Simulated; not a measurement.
# Cu2Pd2CoCl2, a composed functional: a self-consistent calculation at fixed positions

Program: an electronic-structure code (development build), plane waves with its own PAW datasets. The cell is a stack of two films. It was generated, and needn't be a real material.

## Input

Lengths are in Å, energies in eV and positions fractional. Keys for the starting density, mixing and convergence are left out.

```yaml
crystal:
  lattice:
    - [3.926161, -0.042192, 0.030896]
    - [-1.926537, -3.293178, -0.049214]
    - [0.078762, 0.099396, 9.989941]
  atoms:
    - { symbol: Cu, position: [0.4767, 0.969031, 0.157233] }
    - { symbol: Cu, position: [0.767472, 0.575921, 0.369269] }
    - { symbol: Pd, position: [0.729398, 0.569437, 0.034727] }
    - { symbol: Pd, position: [0.11093, 0.310128, 0.241122] }
    - { symbol: Co, position: [0.0503, 0.854822, 0.672213] }
    - { symbol: Cl, position: [0.776591, 0.184189, 0.587486] }
    - { symbol: Cl, position: [0.495786, 0.5904, 0.82977] }
kpoints:
  mp_grid: { grid: [5, 5, 2], shift: [0.0, 0.0, 0.5] }
magnetization:
  spin_polarized: false
scf:
  occupations: { method: cold, width: 0.022 }
  lower_state_search: "off"
hamiltonian:
  pseudopotentials: { kind: paw }
  xc: { exchange: { pbe: 0.71, rpbe: 0.29 }, correlation: lyp }
basis:
  ecutwfc: 420
```

## Result

- Free energy: -34488.5387 eV per cell, -4926.9341 eV per atom (its zero depends on the PAW datasets)
- Energy extrapolated to zero smearing: -34488.5385 eV per cell
- Valence electrons: 105
- k-points at the start of the run: 25
- Spin: not polarised

Electrons near each atom are the smooth valence density's integral over a sphere (radii in Å: Cu 1.40, Pd 1.40, Co 1.39, Cl 1.28). The spheres may overlap, only waves up to 11 Å⁻¹ are summed, and the values aren't ionic charges.

| Atom | Electrons |
|---|---|
| Cu 1 | 18.92 |
| Cu 2 | 18.31 |
| Pd 3 | 17.27 |
| Pd 4 | 17.44 |
| Co 5 | 16.32 |
| Cl 6 | 6.28 |
| Cl 7 | 6.27 |

Long-wave Fourier components of the smooth valence density, as its integral over the cell times exp(-iG·r), in electrons:

| h k l | d, Å | Re | Im |
|---|---|---|---|
| 0 0 1 | 9.987 | 5.25 | -26.2 |
| 0 0 2 | 4.994 | -18.2 | -19.5 |
| 1 0 0 | 3.410 | 3.89 | 17.2 |
| 1 -1 0 | 3.345 | 5.38 | -20.1 |
| 0 0 3 | 3.329 | 14.2 | -5.17 |
| 0 1 0 | 3.313 | -8.21 | 12.4 |
| 1 0 1 | 3.231 | -13.1 | 8.74 |
| 1 0 -1 | 3.224 | -24.1 | -11.3 |
| 1 -1 1 | 3.195 | 4.44 | 13.7 |
| 0 1 -1 | 3.164 | 11.3 | -8.98 |
| 1 -1 -1 | 3.149 | -10.7 | -2.72 |
| 0 1 1 | 3.126 | -11.9 | 9.61 |
| 1 0 2 | 2.821 | -21.1 | 21.6 |
| 1 0 -2 | 2.812 | 3.49 | 18.9 |

This state isn't known to be the ground state.
